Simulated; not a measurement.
# Ta2S4Sn2, r2SCAN: a self-consistent calculation at fixed positions

Program: an electronic-structure code (development build), plane waves with its own PAW datasets. The cell is a known structure type with other elements put in, at an estimated volume, with no exact symmetry. It was generated, and needn't be a real material.

## Input

Lengths are in Å, energies in eV and positions fractional. Keys for the starting density, mixing and convergence are left out.

```yaml
crystal:
  lattice:
    - [1.65427265, 2.78709158, -0.01640526]
    - [-1.64121858, 2.77955413, 0.02207246]
    - [-0.20293351, 0.01725916, 16.68923472]
  atoms:
    - { symbol: Ta, position: [0.334888, 0.341577, 0.242757] }
    - { symbol: Ta, position: [0.702693, 0.656318, 0.750561] }
    - { symbol: S, position: [0.003896, 0.976957, 0.163294] }
    - { symbol: S, position: [0.954146, 0.946848, 0.65481] }
    - { symbol: S, position: [0.003179, 0.97744, 0.335468] }
    - { symbol: S, position: [0.023897, 0.000873, 0.843496] }
    - { symbol: Sn, position: [0.982423, 0.972876, 0.001899] }
    - { symbol: Sn, position: [0.998227, 0.938829, 0.505878] }
kpoints:
  mp_grid: { grid: [6, 6, 1], shift: [0.0, 0.0, 0.5] }
magnetization:
  spin_polarized: false
scf:
  occupations: { method: fermi_dirac }
  lower_state_search: "off"
hamiltonian:
  pseudopotentials: { kind: paw }
  xc: r2scan
basis:
  ecutwfc: 500
```

## Result

- Free energy: -35595.0458 eV per cell, -4449.3807 eV per atom (its zero depends on the PAW datasets)
- Energy extrapolated to zero smearing: -35595.0102 eV per cell
- Valence electrons: 78
- k-points at the start of the run: 20
- Spin: not polarised

Electrons near each atom are the smooth valence density's integral over a sphere (radii in Å: Ta 1.40, S 1.32, Sn 1.40). The spheres may overlap, only waves up to 11 Å⁻¹ are summed, and the values aren't ionic charges.

| Atom | Electrons |
|---|---|
| Ta 1 | 11.81 |
| Ta 2 | 11.56 |
| S 3 | 5.93 |
| S 4 | 5.74 |
| S 5 | 5.63 |
| S 6 | 5.66 |
| Sn 7 | 12.17 |
| Sn 8 | 12.19 |

Long-wave Fourier components of the smooth valence density, as the integral over the cell of the density times exp(-iG·r), in electrons:

| h k l | d, Å | Re | Im |
|---|---|---|---|
| 0 0 1 | 16.686 | 0.61 | 0.02 |
| 0 0 2 | 8.343 | -6.98 | -2.29 |
| 0 0 3 | 5.562 | -1.48 | 2.22 |
| 0 0 4 | 4.171 | 28.0 | -0.70 |
| 0 0 5 | 3.337 | 2.00 | 0.75 |
| 1 0 0 | 2.841 | 19.9 | 1.69 |
| 0 1 0 | 2.829 | 17.3 | 5.55 |
| 1 0 -1 | 2.810 | 11.3 | -1.29 |
| 0 1 1 | 2.800 | -9.89 | -2.31 |
| 1 0 1 | 2.792 | -11.5 | 1.20 |
| 1 1 0 | 2.783 | 16.4 | 7.36 |
| 0 0 6 | 2.781 | 12.3 | -3.47 |
| 0 1 -1 | 2.780 | 10.5 | -2.08 |
| 1 1 1 | 2.746 | 9.77 | -2.92 |

This state isn't known to be the ground state.
